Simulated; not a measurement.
# Pr2Mn2P2O2, r2SCAN: a self-consistent calculation at fixed positions

Program: an electronic-structure code (development build), plane waves with its own PAW datasets. The cell is a known structure type with other elements put in, at an estimated volume. It was generated, and needn't be a real material.

## Input

Lengths are in Å, energies in eV and positions fractional. Keys for the starting density, mixing and convergence are left out.

```yaml
crystal:
  lattice:
    - [3.972774, 0.0, 0.0]
    - [0.0, 3.972774, 0.0]
    - [0.0, 0.0, 8.825243]
  atoms:
    - { symbol: Pr, position: [0.5, 0.0, 0.16119] }
    - { symbol: Pr, position: [0.0, 0.5, 0.83881] }
    - { symbol: Mn, position: [0.0, 0.0, 0.5] }
    - { symbol: Mn, position: [0.5, 0.5, 0.5] }
    - { symbol: P, position: [0.0, 0.5, 0.3411] }
    - { symbol: P, position: [0.5, 0.0, 0.6589] }
    - { symbol: O, position: [0.0, 0.0, 0.0] }
    - { symbol: O, position: [0.5, 0.5, 0.0] }
kpoints:
  mp_grid: { grid: [5, 5, 2], shift: [0.5, 0.5, 0.0] }
magnetization:
  spin_polarized: false
scf:
  occupations: { method: fermi_dirac }
hamiltonian:
  pseudopotentials: { kind: paw }
  xc: r2scan
basis:
  ecutwfc: 500
```

## Result

- Free energy: -24366.9447 eV per cell, -3045.8681 eV per atom (its zero depends on the PAW datasets)
- Energy extrapolated to zero smearing: -24366.5634 eV per cell
- Valence electrons: 78
- k-points at the start of the run: 26 (the crystal's symmetry wasn't imposed)
- Spin: not polarised

Electrons near each atom are the smooth valence density's integral over a sphere (radii in Å: Pr 1.40, Mn 1.40, P 1.39, O 0.95). The spheres may overlap, only waves up to 11 Å⁻¹ are summed, and the values aren't ionic charges.

| Atom | Electrons |
|---|---|
| Pr 1 | 10.28 |
| Pr 2 | 10.28 |
| Mn 3 | 14.57 |
| Mn 4 | 14.57 |
| P 5 | 4.67 |
| P 6 | 4.67 |
| O 7 | 5.65 |
| O 8 | 5.65 |

Long-wave Fourier components of the smooth valence density, as its integral over the cell times exp(-iG·r), in electrons:

| h k l | d, Å | Re | Im |
|---|---|---|---|
| 0 0 1 | 8.825 | -9.49 | 0.00 |
| 0 0 2 | 4.413 | 25.8 | 0.00 |
| 0 1 1 | 3.623 | 0.00 | -7.64 |
| 0 1 -1 | 3.623 | 0.00 | 7.64 |
| 1 0 1 | 3.623 | 0.00 | 7.63 |
| 1 0 -1 | 3.623 | 0.00 | -7.63 |
| 0 1 2 | 2.953 | 0.00 | -12.8 |
| 0 1 -2 | 2.953 | 0.00 | 12.8 |
| 1 0 2 | 2.953 | 0.00 | 12.8 |
| 1 0 -2 | 2.953 | 0.00 | -12.8 |
| 0 0 3 | 2.942 | -18.8 | 0.00 |
| 1 1 0 | 2.809 | 15.5 | 0.00 |
| 1 -1 0 | 2.809 | 15.5 | 0.00 |
| 1 1 1 | 2.677 | -14.4 | 0.00 |

This state isn't known to be the ground state.
